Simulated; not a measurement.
# COSnPI3H4, a composed functional: a self-consistent calculation at fixed positions

Program: an electronic-structure code (development build), plane waves with its own PAW datasets. The system is an isolated atom, molecule or cluster in a periodic box.

## Input

Lengths are in Å, energies in eV and positions fractional. Keys for the starting density, mixing and convergence are left out.

```yaml
crystal:
  lattice:
    - [13.004245, 0.0, 0.0]
    - [0.0, 11.969384, 0.0]
    - [0.0, 0.0, 11.927258]
  atoms:
    - { symbol: C, position: [0.64433167, 0.415239119, 0.38378041] }
    - { symbol: O, position: [0.618507152, 0.440821201, 0.500912841] }
    - { symbol: Sn, position: [0.53227519, 0.579383427, 0.518193134] }
    - { symbol: P, position: [0.348151475, 0.516698129, 0.553981527] }
    - { symbol: I, position: [0.539346871, 0.29983413, 0.300893106] }
    - { symbol: H, position: [0.648015424, 0.502662713, 0.333499555] }
    - { symbol: H, position: [0.724026283, 0.393798948, 0.385784811] }
    - { symbol: I, position: [0.600737748, 0.70016587, 0.699106894] }
    - { symbol: H, position: [0.540569532, 0.653562587, 0.401529283] }
    - { symbol: H, position: [0.359979325, 0.412962246, 0.498855956] }
    - { symbol: I, position: [0.275973717, 0.612643149, 0.382574603] }
kpoints:
  mp_grid: { grid: [1, 1, 1], shift: [0.0, 0.0, 0.0] }
magnetization:
  spin_polarized: true
scf:
  occupations: { method: gaussian, width: 0.0563 }
hamiltonian:
  pseudopotentials: { kind: paw }
  xc: { exchange: r2scan, correlation: pbesol }
total_charge: 1
basis:
  ecutwfc: 500
```

## Result

- Free energy: -30302.2552 eV per cell, -2754.7505 eV per atom (its zero depends on the PAW datasets)
- Energy extrapolated to zero smearing: -30302.2541 eV per cell
- Valence electrons: 83
- k-points at the start of the run: 1
- Spin: collinear
- Total spin moment of the cell: about 1.0 μB

Electrons near each atom are the smooth valence density's integral over a sphere (radii in Å: C 1.06, O 0.95, Sn 1.40, P 1.39, I 1.40, H 0.66). The spheres may overlap, only waves up to 11 Å⁻¹ are summed, and the values aren't ionic charges. The spin moments are the program's own, from other spheres that don't overlap.

| Atom | Electrons | Spin moment, μB |
|---|---|---|
| C 1 | 4.30 | 0.00 |
| O 2 | 5.77 | 0.07 |
| Sn 3 | 12.39 | 0.00 |
| P 4 | 4.50 | 0.03 |
| I 5 | 15.04 | 0.06 |
| H 6 | 0.76 | 0.01 |
| H 7 | 0.90 | 0.01 |
| I 8 | 15.02 | 0.08 |
| H 9 | 0.68 | 0.00 |
| H 10 | 0.74 | 0.00 |
| I 11 | 14.99 | 0.12 |

Long-wave Fourier components of the smooth valence density, as its integral over the cell times exp(-iG·r), in electrons:

| h k l | d, Å | Re | Im |
|---|---|---|---|
| 1 0 0 | 13.004 | -56.4 | 4.80 |
| 0 1 0 | 11.969 | -50.3 | 13.0 |
| 0 0 1 | 11.927 | -51.3 | -12.2 |
| 1 1 0 | 8.807 | 38.6 | -1.33 |
| 1 -1 0 | 8.807 | 24.7 | 4.90 |
| 1 0 1 | 8.790 | 21.6 | 5.91 |
| 1 0 -1 | 8.790 | 44.7 | -3.06 |
| 0 1 1 | 8.449 | 13.3 | -1.31 |
| 0 1 -1 | 8.449 | 60.2 | -19.1 |
| 1 1 1 | 7.085 | -0.23 | -19.3 |
| 1 1 -1 | 7.085 | -60.4 | 23.1 |
| 1 -1 1 | 7.085 | -34.7 | 10.4 |
| 1 -1 -1 | 7.085 | 2.55 | -23.5 |
| 2 0 0 | 6.502 | 12.5 | -27.3 |

This state isn't known to be the ground state.
